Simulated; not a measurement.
# Cs3F6Tb, PBE: a self-consistent calculation at fixed positions

Program: an electronic-structure code (development build), plane waves with its own PAW datasets. The cell matches entry 1535589 of the Crystallography Open Database, at 0.979 times its volume per atom.

## Input

Lengths are in Å, energies in eV and positions fractional. Keys for the starting density, mixing and convergence are left out.

```yaml
crystal:
  lattice:
    - [0.0, 4.864559, 4.864559]
    - [4.864559, 0.0, 4.864559]
    - [4.864559, 4.864559, 0.0]
  atoms:
    - { symbol: Cs, position: [0.25, 0.25, 0.25] }
    - { symbol: Cs, position: [0.75, 0.75, 0.75] }
    - { symbol: Cs, position: [0.5, 0.5, 0.5] }
    - { symbol: F, position: [0.8, 0.2, 0.2] }
    - { symbol: F, position: [0.2, 0.8, 0.2] }
    - { symbol: F, position: [0.2, 0.8, 0.8] }
    - { symbol: F, position: [0.8, 0.2, 0.8] }
    - { symbol: F, position: [0.2, 0.2, 0.8] }
    - { symbol: F, position: [0.8, 0.8, 0.2] }
    - { symbol: Tb, position: [0.0, 0.0, 0.0] }
kpoints:
  mp_grid: { grid: [3, 3, 3], shift: [0.0, 0.0, 0.0] }
magnetization:
  spin_polarized: false
scf:
  occupations: { method: fermi_dirac }
  lower_state_search: "off"
hamiltonian:
  pseudopotentials: { kind: paw }
  xc: pbe
basis:
  ecutwfc: 420
```

## Result

- Free energy: -31812.0982 eV per cell, -3181.2098 eV per atom (its zero depends on the PAW datasets)
- Energy extrapolated to zero smearing: -31811.7255 eV per cell
- Valence electrons: 88
- k-points at the start of the run: 4
- Spin: not polarised

Electrons near each atom are the smooth valence density's integral over a sphere (radii in Å: Cs 1.40, F 0.96, Tb 1.40). The spheres may overlap, only waves up to 11 Å⁻¹ are summed, and the values aren't ionic charges.

| Atom | Electrons |
|---|---|
| Cs 1 | 6.67 |
| Cs 2 | 6.67 |
| Cs 3 | 6.72 |
| F 4 | 6.78 |
| F 5 | 6.78 |
| F 6 | 6.78 |
| F 7 | 6.78 |
| F 8 | 6.78 |
| F 9 | 6.78 |
| Tb 10 | 18.37 |

Long-wave Fourier components of the smooth valence density, as its integral over the cell times exp(-iG·r), in electrons:

| h k l | d, Å | Re | Im |
|---|---|---|---|
| 0 0 1 | 5.617 | 22.0 | 0.00 |
| 0 1 0 | 5.617 | 22.0 | 0.00 |
| 1 0 0 | 5.617 | 22.0 | 0.00 |
| 1 1 1 | 5.617 | 22.0 | 0.00 |
| 0 1 1 | 4.865 | 25.3 | 0.00 |
| 1 0 1 | 4.865 | 25.3 | 0.00 |
| 1 1 0 | 4.865 | 25.3 | 0.00 |
| 0 1 -1 | 3.440 | 17.0 | 0.00 |
| 1 0 -1 | 3.440 | 17.0 | 0.00 |
| 1 1 2 | 3.440 | 17.0 | 0.00 |
| 1 2 1 | 3.440 | 17.0 | 0.00 |
| 1 -1 0 | 3.440 | 17.0 | 0.00 |
| 2 1 1 | 3.440 | 17.0 | 0.00 |
| 0 1 2 | 2.933 | 6.51 | 0.00 |

This state isn't known to be the ground state.
